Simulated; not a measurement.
# Tm2S4Tl2Ag, PBE: a self-consistent calculation at fixed positions

Program: an electronic-structure code (development build), plane waves with its own PAW datasets. The cell is a crystal's, with a point defect. It was generated, and needn't be a real material.

## Input

Lengths are in Å, energies in eV and positions fractional. Keys for the starting density, mixing and convergence are left out.

```yaml
crystal:
  lattice:
    - [6.085275, 3.398099, 0.003401]
    - [-2.09906, 3.520442, -0.019336]
    - [-2.042239, 1.164052, 7.704931]
  atoms:
    - { symbol: Tm, position: [0.016616, 0.988161, 0.981773] }
    - { symbol: Tm, position: [0.508003, 0.494967, 0.008584] }
    - { symbol: S, position: [0.153938, 0.567561, 0.803341] }
    - { symbol: S, position: [0.639271, 0.068455, 0.790505] }
    - { symbol: S, position: [0.346266, 0.864368, 0.21263] }
    - { symbol: S, position: [0.869715, 0.373469, 0.223961] }
    - { symbol: Tl, position: [0.240249, 0.214098, 0.499849] }
    - { symbol: Tl, position: [0.769639, 0.777962, 0.525338] }
    - { symbol: Ag, position: [0.525462, 0.309726, 0.346329] }
kpoints:
  mp_grid: { grid: [3, 5, 3], shift: [0.5, 0.5, 0.0] }
magnetization:
  spin_polarized: false
scf:
  occupations: { method: fermi_dirac }
  lower_state_search: "off"
hamiltonian:
  pseudopotentials: { kind: paw }
  xc: pbe
basis:
  ecutwfc: 420
```

## Result

- Free energy: -59918.1984 eV per cell, -6657.5776 eV per atom (its zero depends on the PAW datasets)
- Energy extrapolated to zero smearing: -59917.7692 eV per cell
- Valence electrons: 115
- k-points at the start of the run: 23
- Spin: not polarised

Electrons near each atom are the smooth valence density's integral over a sphere (radii in Å: Tm 1.40, S 1.32, Tl 1.40, Ag 1.40). The spheres may overlap, only waves up to 11 Å⁻¹ are summed, and the values aren't ionic charges.

| Atom | Electrons |
|---|---|
| Tm 1 | 20.78 |
| Tm 2 | 20.85 |
| S 3 | 5.33 |
| S 4 | 5.27 |
| S 5 | 5.39 |
| S 6 | 5.25 |
| Tl 7 | 11.26 |
| Tl 8 | 11.21 |
| Ag 9 | 18.32 |

Long-wave Fourier components of the smooth valence density, as its integral over the cell times exp(-iG·r), in electrons:

| h k l | d, Å | Re | Im |
|---|---|---|---|
| 0 0 1 | 7.715 | 14.6 | -11.6 |
| 1 0 0 | 6.890 | -14.9 | 0.86 |
| 1 0 -1 | 5.565 | 6.61 | -19.1 |
| 1 0 1 | 4.798 | 7.66 | 12.4 |
| 0 1 0 | 3.969 | -2.17 | -12.8 |
| 0 1 1 | 3.950 | -13.3 | 16.9 |
| 0 0 2 | 3.857 | 33.4 | 14.4 |
| 1 0 -2 | 3.601 | 4.87 | 5.16 |
| 1 -1 -1 | 3.530 | 27.7 | 4.47 |
| 1 1 0 | 3.454 | 25.2 | 11.1 |
| 2 0 0 | 3.445 | 27.8 | -8.54 |
| 1 -1 0 | 3.425 | 39.7 | -16.1 |
| 2 0 -1 | 3.335 | 31.3 | 6.91 |
| 1 1 1 | 3.333 | 41.1 | -15.0 |

This state isn't known to be the ground state.
